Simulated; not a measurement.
# Sm2Pd6, r2SCAN: a self-consistent calculation at fixed positions

Program: an electronic-structure code (development build), plane waves with its own PAW datasets. The cell matches entry 1538047 of the Crystallography Open Database, at 0.994 times its volume per atom.

## Input

Lengths are in Å, energies in eV and positions fractional. Keys for the starting density, mixing and convergence are left out.

```yaml
crystal:
  lattice:
    - [4.09873259, 4.09873259, 0.0]
    - [0.0, 4.09873259, 4.09873259]
    - [4.09873259, 0.0, 4.09873259]
  atoms:
    - { symbol: Sm, position: [0.0, 0.0, 0.0] }
    - { symbol: Sm, position: [0.5, 0.5, 0.5] }
    - { symbol: Pd, position: [0.0, 0.5, 0.0] }
    - { symbol: Pd, position: [0.5, 0.0, 0.5] }
    - { symbol: Pd, position: [0.0, 0.0, 0.5] }
    - { symbol: Pd, position: [0.5, 0.5, 0.0] }
    - { symbol: Pd, position: [0.0, 0.5, 0.5] }
    - { symbol: Pd, position: [0.5, 0.0, 0.0] }
kpoints:
  mp_grid: { grid: [4, 4, 4], shift: [0.0, 0.0, 0.0] }
magnetization:
  spin_polarized: true
scf:
  occupations: { method: fermi_dirac, width: 0.0247 }
hamiltonian:
  pseudopotentials: { kind: paw }
  xc: r2scan
basis:
  ecutwfc: 500
```

## Result

- Free energy: -58436.3204 eV per cell, -7304.5401 eV per atom (its zero depends on the PAW datasets)
- Energy extrapolated to zero smearing: -58436.3146 eV per cell
- Valence electrons: 140
- k-points at the start of the run: 36 (the crystal's symmetry wasn't imposed)
- Spin: collinear
- Total spin moment of the cell: about 10.7 μB

Electrons near each atom are the smooth valence density's integral over a sphere (radii in Å: Sm 1.40, Pd 1.40). The spheres may overlap, only waves up to 11 Å⁻¹ are summed, and the values aren't ionic charges. The spin moments are the program's own, from other spheres that don't overlap.

| Atom | Electrons | Spin moment, μB |
|---|---|---|
| Sm 1 | 13.88 | 5.25 |
| Sm 2 | 13.88 | 5.25 |
| Pd 3 | 17.40 | -0.04 |
| Pd 4 | 17.40 | -0.04 |
| Pd 5 | 17.40 | -0.04 |
| Pd 6 | 17.40 | -0.04 |
| Pd 7 | 17.40 | -0.03 |
| Pd 8 | 17.40 | -0.03 |

Long-wave Fourier components of the smooth valence density, as its integral over the cell times exp(-iG·r), in electrons:

| h k l | d, Å | Re | Im |
|---|---|---|---|
| 0 1 1 | 4.099 | -6.19 | 0.00 |
| 1 0 1 | 4.099 | -6.19 | 0.00 |
| 1 1 0 | 4.099 | -6.19 | 0.00 |
| 0 1 -1 | 2.898 | -5.99 | 0.00 |
| 1 0 -1 | 2.898 | -6.01 | 0.00 |
| 1 1 2 | 2.898 | -6.01 | 0.00 |
| 1 2 1 | 2.898 | -6.00 | 0.00 |
| 1 -1 0 | 2.898 | -6.00 | 0.00 |
| 2 1 1 | 2.898 | -5.99 | 0.00 |
| 0 0 2 | 2.366 | 68.8 | 0.00 |
| 0 2 0 | 2.366 | 68.8 | 0.00 |
| 2 0 0 | 2.366 | 68.8 | 0.00 |
| 2 2 2 | 2.366 | 68.8 | 0.00 |
| 0 2 2 | 2.049 | 56.7 | 0.00 |

This state isn't known to be the ground state. An open f shell has many self-consistent states, and a run often ends in a higher one.
